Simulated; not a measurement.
# K4Ag2Sb2, a composed functional: a self-consistent calculation at fixed positions

Program: an electronic-structure code (development build), plane waves with its own PAW datasets. The cell is strained, with displaced atoms. It was generated, and needn't be a real material.

## Input

Lengths are in Å, energies in eV and positions fractional. Keys for the starting density, mixing and convergence are left out.

```yaml
crystal:
  lattice:
    - [5.298192, 4.109373, -0.04087]
    - [5.197096, -3.982058, 0.001039]
    - [0.023959, 0.031747, -6.207354]
  atoms:
    - { symbol: K, position: [0.721077, 0.986165, 0.75235] }
    - { symbol: K, position: [0.310931, 0.021689, 0.254297] }
    - { symbol: K, position: [0.96774, 0.679546, 0.25177] }
    - { symbol: K, position: [0.016848, 0.311017, 0.765691] }
    - { symbol: Ag, position: [0.512005, 0.508658, 0.993744] }
    - { symbol: Ag, position: [0.470062, 0.492157, 0.496284] }
    - { symbol: Sb, position: [0.260378, 0.769628, 0.729751] }
    - { symbol: Sb, position: [0.779133, 0.202924, 0.223554] }
kpoints:
  mp_grid: { grid: [3, 3, 3], shift: [0.5, 0.5, 0.0] }
magnetization:
  spin_polarized: false
scf:
  occupations: { method: fermi_dirac, width: 0.0769 }
  lower_state_search: "off"
hamiltonian:
  pseudopotentials: { kind: paw }
  xc: { exchange: { rpw86: 0.3, slater: 0.7 }, correlation: pbesol }
basis:
  ecutwfc: 420
```

## Result

- Free energy: -33710.1792 eV per cell, -4213.7724 eV per atom (its zero depends on the PAW datasets)
- Energy extrapolated to zero smearing: -33710.1791 eV per cell
- Valence electrons: 104
- k-points at the start of the run: 14
- Spin: not polarised

Electrons near each atom are the smooth valence density's integral over a sphere (radii in Å: K 1.40, Ag 1.40, Sb 1.40). The spheres may overlap, only waves up to 11 Å⁻¹ are summed, and the values aren't ionic charges.

| Atom | Electrons |
|---|---|
| K 1 | 7.85 |
| K 2 | 7.84 |
| K 3 | 7.83 |
| K 4 | 7.84 |
| Ag 5 | 18.04 |
| Ag 6 | 18.09 |
| Sb 7 | 13.26 |
| Sb 8 | 13.16 |

Long-wave Fourier components of the smooth valence density, as the integral over the cell of the density times exp(-iG·r), in electrons:

| h k l | d, Å | Re | Im |
|---|---|---|---|
| 1 0 0 | 6.484 | -21.8 | -0.94 |
| 0 1 0 | 6.332 | -19.9 | -0.02 |
| 0 0 1 | 6.207 | 1.07 | 0.28 |
| 1 1 0 | 5.246 | 44.0 | 0.90 |
| 1 0 1 | 4.513 | 13.0 | 5.93 |
| 1 0 -1 | 4.455 | -11.3 | 9.42 |
| 0 1 -1 | 4.440 | 12.0 | -0.54 |
| 0 1 1 | 4.425 | -11.8 | -4.06 |
| 1 -1 0 | 4.045 | 3.61 | 6.35 |
| 1 1 1 | 4.022 | 2.97 | -2.87 |
| 1 1 -1 | 3.992 | -1.86 | -7.76 |
| 1 -1 1 | 3.405 | -16.7 | -0.81 |
| 1 -1 -1 | 3.373 | 16.3 | -0.31 |
| 2 0 0 | 3.242 | 8.66 | 10.3 |

This state isn't known to be the ground state.
